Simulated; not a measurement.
# Er2Ni2Si4, PBE: a self-consistent calculation at fixed positions

Program: an electronic-structure code (development build), plane waves with its own PAW datasets. The cell matches entry 2207923 of the Crystallography Open Database, at 0.966 times its volume per atom.

## Input

Lengths are in Å, energies in eV and positions fractional. Keys for the starting density, mixing and convergence are left out.

```yaml
crystal:
  lattice:
    - [1.94825611, 8.1551689, 0.0]
    - [1.94825611, -8.1551689, 0.0]
    - [0.0, 0.0, -3.88623301]
  atoms:
    - { symbol: Er, position: [0.10553, 0.89447, 0.75] }
    - { symbol: Er, position: [0.89447, 0.10553, 0.25] }
    - { symbol: Ni, position: [0.32389, 0.67611, 0.75] }
    - { symbol: Ni, position: [0.67611, 0.32389, 0.25] }
    - { symbol: Si, position: [0.46055, 0.53945, 0.75] }
    - { symbol: Si, position: [0.53945, 0.46055, 0.25] }
    - { symbol: Si, position: [0.74973, 0.25027, 0.75] }
    - { symbol: Si, position: [0.25027, 0.74973, 0.25] }
kpoints:
  mp_grid: { grid: [5, 5, 5], shift: [0.0, 0.0, 0.5] }
magnetization:
  spin_polarized: true
scf:
  occupations: { method: fermi_dirac }
hamiltonian:
  pseudopotentials: { kind: paw }
  xc: pbe
basis:
  ecutwfc: 420
```

## Result

- Free energy: -38403.2715 eV per cell, -4800.4089 eV per atom (its zero depends on the PAW datasets)
- Energy extrapolated to zero smearing: -38403.1419 eV per cell
- Valence electrons: 96
- k-points at the start of the run: 63 (the crystal's symmetry wasn't imposed)
- Spin: collinear
- Total spin moment of the cell: about 5.2 μB

Electrons near each atom are the smooth valence density's integral over a sphere (radii in Å: Er 1.40, Ni 1.38, Si 1.40). The spheres may overlap, only waves up to 11 Å⁻¹ are summed, and the values aren't ionic charges. The spin moments are the program's own, from other spheres that don't overlap.

| Atom | Electrons | Spin moment, μB |
|---|---|---|
| Er 1 | 20.01 | 2.62 |
| Er 2 | 20.01 | 2.62 |
| Ni 3 | 18.35 | 0.01 |
| Ni 4 | 18.35 | 0.01 |
| Si 5 | 3.74 | -0.01 |
| Si 6 | 3.74 | -0.01 |
| Si 7 | 3.79 | 0.00 |
| Si 8 | 3.79 | 0.00 |

Long-wave Fourier components of the smooth valence density, as its integral over the cell times exp(-iG·r), in electrons:

| h k l | d, Å | Re | Im |
|---|---|---|---|
| 1 -1 0 | 8.155 | -11.5 | 0.00 |
| 2 -2 0 | 4.078 | -32.6 | 0.00 |
| 0 1 0 | 3.790 | 9.06 | 0.00 |
| 1 0 0 | 3.790 | 9.06 | 0.00 |
| 1 -1 1 | 3.508 | 5.87 | 0.00 |
| 1 -1 -1 | 3.508 | -5.87 | 0.00 |
| 1 -2 0 | 3.167 | 13.6 | 0.00 |
| 2 -1 0 | 3.167 | 13.6 | 0.00 |
| 2 -2 1 | 2.813 | 36.8 | 0.00 |
| 2 -2 -1 | 2.813 | -36.8 | 0.00 |
| 3 -3 0 | 2.718 | 4.85 | 0.00 |
| 0 1 1 | 2.713 | -38.5 | 0.00 |
| 0 1 -1 | 2.713 | 38.5 | 0.00 |
| 1 0 1 | 2.713 | 38.5 | 0.00 |

This state isn't known to be the ground state. An open f shell has many self-consistent states, and a run often ends in a higher one.
